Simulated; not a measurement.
# MgOsCl6, PBE: a self-consistent calculation at fixed positions

Program: an electronic-structure code (development build), plane waves with its own PAW datasets. The cell is a known structure type with other elements put in, at an estimated volume. It was generated, and needn't be a real material.

## Input

Lengths are in Å, energies in eV and positions fractional. Keys for the starting density, mixing and convergence are left out.

```yaml
crystal:
  lattice:
    - [3.112066, 5.390253, 0.0]
    - [-3.112066, 5.390253, 0.0]
    - [-3.112066, 1.796747, 5.516751]
  atoms:
    - { symbol: Mg, position: [0.0, 0.0, 0.0] }
    - { symbol: Os, position: [0.5, 0.0, 0.5] }
    - { symbol: Cl, position: [0.239, 0.859, 0.76] }
    - { symbol: Cl, position: [0.902, 0.479, 0.76] }
    - { symbol: Cl, position: [0.619, 0.142, 0.76] }
    - { symbol: Cl, position: [0.761, 0.141, 0.24] }
    - { symbol: Cl, position: [0.098, 0.521, 0.24] }
    - { symbol: Cl, position: [0.381, 0.858, 0.24] }
kpoints:
  mp_grid: { grid: [4, 4, 3], shift: [0.0, 0.0, 0.5] }
magnetization:
  spin_polarized: false
scf:
  occupations: { method: fermi_dirac, width: 0.0806 }
  lower_state_search: "off"
hamiltonian:
  pseudopotentials: { kind: paw }
  xc: pbe
basis:
  ecutwfc: 420
```

## Result

- Free energy: -19790.4967 eV per cell, -2473.8121 eV per atom (its zero depends on the PAW datasets)
- Energy extrapolated to zero smearing: -19790.3955 eV per cell
- Valence electrons: 68
- k-points at the start of the run: 26
- Spin: not polarised

Electrons near each atom are the smooth valence density's integral over a sphere (radii in Å: Mg 1.40, Os 1.40, Cl 1.28). The spheres may overlap, only waves up to 11 Å⁻¹ are summed, and the values aren't ionic charges.

| Atom | Electrons |
|---|---|
| Mg 1 | 9.51 |
| Os 2 | 14.29 |
| Cl 3 | 6.19 |
| Cl 4 | 6.19 |
| Cl 5 | 6.19 |
| Cl 6 | 6.19 |
| Cl 7 | 6.19 |
| Cl 8 | 6.19 |

Long-wave Fourier components of the smooth valence density, as its integral over the cell times exp(-iG·r), in electrons:

| h k l | d, Å | Re | Im |
|---|---|---|---|
| 0 0 1 | 5.517 | -2.34 | 0.00 |
| 1 0 0 | 5.125 | -2.56 | 0.00 |
| 0 1 1 | 5.125 | -2.56 | 0.00 |
| 1 1 0 | 5.125 | -2.56 | 0.00 |
| 1 0 -1 | 4.517 | 22.8 | 0.00 |
| 1 1 1 | 4.517 | 22.8 | 0.00 |
| 0 1 0 | 4.517 | 22.8 | 0.00 |
| 0 1 2 | 3.282 | 15.0 | 0.00 |
| 1 0 1 | 3.282 | 15.0 | 0.00 |
| 1 1 -1 | 3.282 | 15.0 | 0.00 |
| 2 1 0 | 3.112 | 5.84 | 0.00 |
| 1 2 1 | 3.112 | 5.84 | 0.00 |
| 1 -1 -1 | 3.112 | 5.84 | 0.00 |
| 1 0 -2 | 2.821 | -2.26 | 0.00 |

This state isn't known to be the ground state.
